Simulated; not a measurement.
# PbOSr3, B3LYP: a self-consistent calculation at fixed positions

Program: an electronic-structure code (development build), plane waves with its own PAW datasets. The cell matches entry 1525463 of the Crystallography Open Database, at 1.000 times its volume per atom.

## Input

Lengths are in Å, energies in eV and positions fractional. Keys for the starting density, mixing and convergence are left out.

```yaml
crystal:
  lattice:
    - [5.150909, 0.0, 0.0]
    - [0.0, 5.150909, 0.0]
    - [0.0, 0.0, 5.150909]
  atoms:
    - { symbol: Pb, position: [0.0, 0.0, 0.0] }
    - { symbol: O, position: [0.5, 0.5, 0.5] }
    - { symbol: Sr, position: [0.0, 0.5, 0.5] }
    - { symbol: Sr, position: [0.5, 0.0, 0.5] }
    - { symbol: Sr, position: [0.5, 0.5, 0.0] }
kpoints:
  mp_grid: { grid: [2, 2, 2], shift: [0, 0, 0] }
magnetization:
  spin_polarized: false
scf:
  occupations: { method: fermi_dirac }
hamiltonian:
  pseudopotentials: { kind: paw }
  xc: b3lyp
basis:
  ecutwfc: 420
```

## Result

The hybrid ran on the mesh above. Its free energy and density were then corrected to a 4×4×4 mesh, by adding the change that a BLYP run showed between the two meshes.

- Free energy: -23163.9699 eV per cell, -4632.7940 eV per atom (its zero depends on the PAW datasets)
- Valence electrons: 50
- k-points at the start of the run: 4
- Spin: not polarised

Electrons near each atom are the smooth valence density's integral over a sphere (radii in Å: Pb 1.40, O 0.95, Sr 1.40). The spheres may overlap, only waves up to 11 Å⁻¹ are summed, and the values aren't ionic charges.

| Atom | Electrons |
|---|---|
| Pb 1 | 12.24 |
| O 2 | 5.67 |
| Sr 3 | 8.05 |
| Sr 4 | 8.05 |
| Sr 5 | 8.05 |

Long-wave Fourier components of the smooth valence density, as its integral over the cell times exp(-iG·r), in electrons:

| h k l | d, Å | Re | Im |
|---|---|---|---|
| 0 0 1 | 5.151 | -1.49 | 0.00 |
| 0 1 0 | 5.151 | -1.49 | 0.00 |
| 1 0 0 | 5.151 | -1.49 | 0.00 |
| 0 1 1 | 3.642 | 8.62 | 0.00 |
| 0 1 -1 | 3.642 | 8.62 | 0.00 |
| 1 0 1 | 3.642 | 8.62 | 0.00 |
| 1 0 -1 | 3.642 | 8.62 | 0.00 |
| 1 1 0 | 3.642 | 8.62 | 0.00 |
| 1 -1 0 | 3.642 | 8.62 | 0.00 |
| 1 1 1 | 2.974 | 16.6 | 0.00 |
| 1 1 -1 | 2.974 | 16.6 | 0.00 |
| 1 -1 1 | 2.974 | 16.6 | 0.00 |
| 1 -1 -1 | 2.974 | 16.6 | 0.00 |
| 0 0 2 | 2.575 | 21.6 | 0.00 |

This state isn't known to be the ground state.
